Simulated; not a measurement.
# LaCoO3, r2SCAN: a self-consistent calculation at fixed positions

Program: an electronic-structure code (development build), plane waves with its own PAW datasets. The cell is strained, with displaced atoms. It was generated, and needn't be a real material.

## Input

Lengths are in Å, energies in eV and positions fractional. Keys for the starting density, mixing and convergence are left out.

```yaml
crystal:
  lattice:
    - [3.776199, -0.026605, -0.036787]
    - [-0.026605, 3.74362, 0.038869]
    - [-0.036787, 0.038869, 3.72145]
  atoms:
    - { symbol: La, position: [0.002802, 0.000967, 0.000874] }
    - { symbol: Co, position: [0.493369, 0.502363, 0.49647] }
    - { symbol: O, position: [0.501416, 0.500668, 0.993895] }
    - { symbol: O, position: [0.001852, 0.494174, 0.516783] }
    - { symbol: O, position: [0.494219, 0.999539, 0.514192] }
kpoints:
  mp_grid: { grid: [5, 5, 5], shift: [0.0, 0.0, 0.5] }
magnetization:
  spin_polarized: false
scf:
  occupations: { method: fermi_dirac }
  lower_state_search: "off"
hamiltonian:
  pseudopotentials: { kind: paw }
  xc: r2scan
basis:
  ecutwfc: 500
```

## Result

- Free energy: -13106.6399 eV per cell, -2621.3280 eV per atom (its zero depends on the PAW datasets)
- Energy extrapolated to zero smearing: -13106.6259 eV per cell
- Valence electrons: 46
- k-points at the start of the run: 63
- Spin: not polarised

Electrons near each atom are the smooth valence density's integral over a sphere (radii in Å: La 1.40, Co 1.39, O 0.95). The spheres may overlap, only waves up to 11 Å⁻¹ are summed, and the values aren't ionic charges.

| Atom | Electrons |
|---|---|
| La 1 | 8.19 |
| Co 2 | 18.27 |
| O 3 | 5.80 |
| O 4 | 5.79 |
| O 5 | 5.80 |

Long-wave Fourier components of the smooth valence density, as the integral over the cell of the density times exp(-iG·r), in electrons:

| h k l | d, Å | Re | Im |
|---|---|---|---|
| 1 0 0 | 3.775 | -13.2 | -0.87 |
| 0 1 0 | 3.743 | -13.2 | 0.02 |
| 0 0 1 | 3.720 | -13.1 | 0.84 |
| 1 -1 0 | 2.677 | 10.7 | 0.67 |
| 1 0 -1 | 2.676 | 10.7 | 0.51 |
| 0 1 1 | 2.666 | 10.7 | -0.01 |
| 1 1 0 | 2.640 | 10.6 | -0.09 |
| 1 0 1 | 2.625 | 10.5 | 0.83 |
| 0 1 -1 | 2.612 | 10.5 | -0.06 |
| 1 -1 -1 | 2.203 | 2.01 | 0.11 |
| 1 1 1 | 2.154 | 1.79 | -0.92 |
| 1 1 -1 | 2.152 | 1.72 | 0.63 |
| 1 -1 1 | 2.144 | 1.73 | -1.44 |
| 2 0 0 | 1.888 | 18.5 | 0.81 |

This state isn't known to be the ground state. Spin polarisation was switched off, and a magnetic state may lie much lower.
